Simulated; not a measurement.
# SiErPd2, a composed functional: a self-consistent calculation at fixed positions

Program: an electronic-structure code (development build), plane waves with its own PAW datasets. The cell is a known structure type with other elements put in, at an estimated volume. It was generated, and needn't be a real material.

## Input

Lengths are in Å, energies in eV and positions fractional. Keys for the starting density, mixing and convergence are left out.

```yaml
crystal:
  lattice:
    - [0.0, 3.222503, 3.222503]
    - [3.222503, 0.0, 3.222503]
    - [3.222503, 3.222503, 0.0]
  atoms:
    - { symbol: Si, position: [0.5, 0.5, 0.5] }
    - { symbol: Er, position: [0.0, 0.0, 0.0] }
    - { symbol: Pd, position: [0.25, 0.25, 0.25] }
    - { symbol: Pd, position: [0.75, 0.75, 0.75] }
kpoints:
  mp_grid: { grid: [5, 5, 5], shift: [0.0, 0.0, 0.0] }
magnetization:
  spin_polarized: false
scf:
  occupations: { method: fermi_dirac }
  lower_state_search: "off"
hamiltonian:
  pseudopotentials: { kind: paw }
  xc: { exchange: rpw86, correlation: pbe }
basis:
  ecutwfc: 420
```

## Result

- Free energy: -26838.6839 eV per cell, -6709.6710 eV per atom (its zero depends on the PAW datasets)
- Energy extrapolated to zero smearing: -26838.3802 eV per cell
- Valence electrons: 62
- k-points at the start of the run: 10
- Spin: not polarised

Electrons near each atom are the smooth valence density's integral over a sphere (radii in Å: Si 1.40, Er 1.40, Pd 1.40). The spheres may overlap, only waves up to 11 Å⁻¹ are summed, and the values aren't ionic charges.

| Atom | Electrons |
|---|---|
| Si 1 | 3.21 |
| Er 2 | 20.25 |
| Pd 3 | 17.40 |
| Pd 4 | 17.40 |

Long-wave Fourier components of the smooth valence density, as the integral over the cell of the density times exp(-iG·r), in electrons:

| h k l | d, Å | Re | Im |
|---|---|---|---|
| 0 0 1 | 3.721 | 14.7 | 0.00 |
| 0 1 0 | 3.721 | 14.7 | 0.00 |
| 1 0 0 | 3.721 | 14.7 | 0.00 |
| 1 1 1 | 3.721 | 14.7 | 0.00 |
| 0 1 1 | 3.223 | -8.13 | 0.00 |
| 1 0 1 | 3.223 | -8.13 | 0.00 |
| 1 1 0 | 3.223 | -8.13 | 0.00 |
| 0 1 -1 | 2.279 | 29.6 | 0.00 |
| 1 0 -1 | 2.279 | 29.6 | 0.00 |
| 1 1 2 | 2.279 | 29.6 | 0.00 |
| 1 2 1 | 2.279 | 29.6 | 0.00 |
| 1 -1 0 | 2.279 | 29.6 | 0.00 |
| 2 1 1 | 2.279 | 29.6 | 0.00 |
| 0 1 2 | 1.943 | 9.91 | 0.00 |

This state isn't known to be the ground state. Spin polarisation was switched off, and a magnetic state may lie much lower.
